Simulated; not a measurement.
# Al2I4Te2, PBE: a self-consistent calculation at fixed positions

Program: an electronic-structure code (development build), plane waves with its own PAW datasets. The cell is a known structure type with other elements put in, at an estimated volume. It was generated, and needn't be a real material.

## Input

Lengths are in Å, energies in eV and positions fractional. Keys for the starting density, mixing and convergence are left out.

```yaml
crystal:
  lattice:
    - [0.0, 4.163147, 0.0]
    - [8.247511, -2.081574, 0.0]
    - [2.128962, 0.0, -7.760873]
  atoms:
    - { symbol: Al, position: [0.00031, 0.00062, 0.7074] }
    - { symbol: Al, position: [0.99969, 0.99938, 0.2926] }
    - { symbol: I, position: [0.12782, 0.25564, 0.9322] }
    - { symbol: I, position: [0.87218, 0.74436, 0.0678] }
    - { symbol: I, position: [0.15473, 0.30946, 0.4143] }
    - { symbol: I, position: [0.84527, 0.69054, 0.5857] }
    - { symbol: Te, position: [0.4977, 0.9954, 0.707] }
    - { symbol: Te, position: [0.5023, 0.0046, 0.293] }
kpoints:
  mp_grid: { grid: [5, 3, 3], shift: [0.0, 0.5, 0.0] }
magnetization:
  spin_polarized: false
scf:
  occupations: { method: fermi_dirac }
  lower_state_search: "off"
hamiltonian:
  pseudopotentials: { kind: paw }
  xc: pbe
basis:
  ecutwfc: 420
```

## Result

- Free energy: -45079.3640 eV per cell, -5634.9205 eV per atom (its zero depends on the PAW datasets)
- Energy extrapolated to zero smearing: -45079.2605 eV per cell
- Valence electrons: 106
- k-points at the start of the run: 23
- Spin: not polarised

Electrons near each atom are the smooth valence density's integral over a sphere (radii in Å: Al 1.40, I 1.40, Te 1.40). The spheres may overlap, only waves up to 11 Å⁻¹ are summed, and the values aren't ionic charges.

| Atom | Electrons |
|---|---|
| Al 1 | 3.05 |
| Al 2 | 3.05 |
| I 3 | 15.03 |
| I 4 | 15.03 |
| I 5 | 15.05 |
| I 6 | 15.05 |
| Te 7 | 14.67 |
| Te 8 | 14.67 |

Long-wave Fourier components of the smooth valence density, as its integral over the cell times exp(-iG·r), in electrons:

| h k l | d, Å | Re | Im |
|---|---|---|---|
| 0 1 0 | 7.954 | 21.3 | 0.00 |
| 0 0 1 | 7.761 | -7.27 | 0.00 |
| 0 1 1 | 6.477 | -2.81 | 0.00 |
| 0 1 -1 | 4.940 | 2.49 | 0.00 |
| 1 0 0 | 4.027 | 10.2 | 0.00 |
| 1 -1 0 | 4.027 | 10.2 | 0.00 |
| 0 2 1 | 3.994 | -6.95 | 0.00 |
| 0 2 0 | 3.977 | -17.8 | 0.00 |
| 0 1 2 | 3.920 | 12.7 | 0.00 |
| 0 0 2 | 3.880 | 6.42 | 0.00 |
| 1 0 1 | 3.677 | 6.29 | 0.00 |
| 1 -1 -1 | 3.677 | 6.29 | 0.00 |
| 1 -1 1 | 3.481 | 11.2 | 0.00 |
| 1 0 -1 | 3.481 | 11.2 | 0.00 |

This state isn't known to be the ground state.
